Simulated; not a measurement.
# Li2PtF8Hf, PBE: a self-consistent calculation at fixed positions

Program: an electronic-structure code (development build), plane waves with its own PAW datasets. The cell is a known structure type with other elements put in, then strained and with its atoms displaced. It was generated, and needn't be a real material.

## Input

Lengths are in Å, energies in eV and positions fractional. Keys for the starting density, mixing and convergence are left out.

```yaml
crystal:
  lattice:
    - [0.044629, 4.909098, -0.085602]
    - [4.734555, 0.044629, 0.049269]
    - [2.338816, 2.565083, -5.38766]
  atoms:
    - { symbol: Li, position: [0.491205, 0.41999, 0.028237] }
    - { symbol: Pt, position: [0.00052, 0.046956, 0.974798] }
    - { symbol: F, position: [0.562614, 0.680177, 0.179186] }
    - { symbol: F, position: [0.261355, 0.768888, 0.795106] }
    - { symbol: F, position: [0.272702, 0.099251, 0.165343] }
    - { symbol: F, position: [0.921558, 0.495957, 0.793791] }
    - { symbol: F, position: [0.003686, 0.631295, 0.369944] }
    - { symbol: F, position: [0.385327, 0.376774, 0.67857] }
    - { symbol: F, position: [0.598985, 0.041713, 0.409407] }
    - { symbol: F, position: [0.943285, 0.946175, 0.671538] }
    - { symbol: Hf, position: [0.26145, 0.76687, 0.523976] }
    - { symbol: Li, position: [0.677847, 0.243339, 0.51954] }
kpoints:
  mp_grid: { grid: [4, 4, 4], shift: [0.0, 0.0, 0.0] }
magnetization:
  spin_polarized: false
scf:
  occupations: { method: fermi_dirac }
  lower_state_search: "off"
hamiltonian:
  pseudopotentials: { kind: paw }
  xc: pbe
basis:
  ecutwfc: 420
```

## Result

- Free energy: -35122.5435 eV per cell, -2926.8786 eV per atom (its zero depends on the PAW datasets)
- Energy extrapolated to zero smearing: -35122.3955 eV per cell
- Valence electrons: 106
- k-points at the start of the run: 36
- Spin: not polarised

Electrons near each atom are the smooth valence density's integral over a sphere (radii in Å: Li 1.40, Pt 1.40, F 0.96, Hf 1.40). The spheres may overlap, only waves up to 11 Å⁻¹ are summed, and the values aren't ionic charges.

| Atom | Electrons |
|---|---|
| Li 1 | 4.43 |
| Pt 2 | 16.68 |
| F 3 | 6.70 |
| F 4 | 7.01 |
| F 5 | 6.77 |
| F 6 | 6.89 |
| F 7 | 6.74 |
| F 8 | 6.85 |
| F 9 | 6.93 |
| F 10 | 6.88 |
| Hf 11 | 26.01 |
| Li 12 | 5.81 |

Long-wave Fourier components of the smooth valence density, as its integral over the cell times exp(-iG·r), in electrons:

| h k l | d, Å | Re | Im |
|---|---|---|---|
| 0 0 1 | 5.366 | -13.4 | 9.77 |
| 1 0 1 | 4.521 | 18.3 | 25.6 |
| 1 0 0 | 4.406 | 9.96 | -24.5 |
| 0 1 0 | 4.364 | 13.7 | 22.2 |
| 0 1 1 | 4.299 | 4.13 | -25.3 |
| 1 1 1 | 3.439 | -12.0 | 0.58 |
| 1 -1 0 | 3.375 | -9.26 | -5.34 |
| 1 0 2 | 2.939 | -6.54 | 3.19 |
| 1 1 2 | 2.908 | 20.2 | -9.15 |
| 1 -1 1 | 2.907 | 31.9 | 1.12 |
| 1 1 0 | 2.884 | 24.4 | -0.18 |
| 0 1 -1 | 2.882 | 5.14 | -14.3 |
| 1 0 -1 | 2.845 | 2.96 | 0.13 |
| 0 1 2 | 2.826 | 14.1 | 3.53 |

This state isn't known to be the ground state.
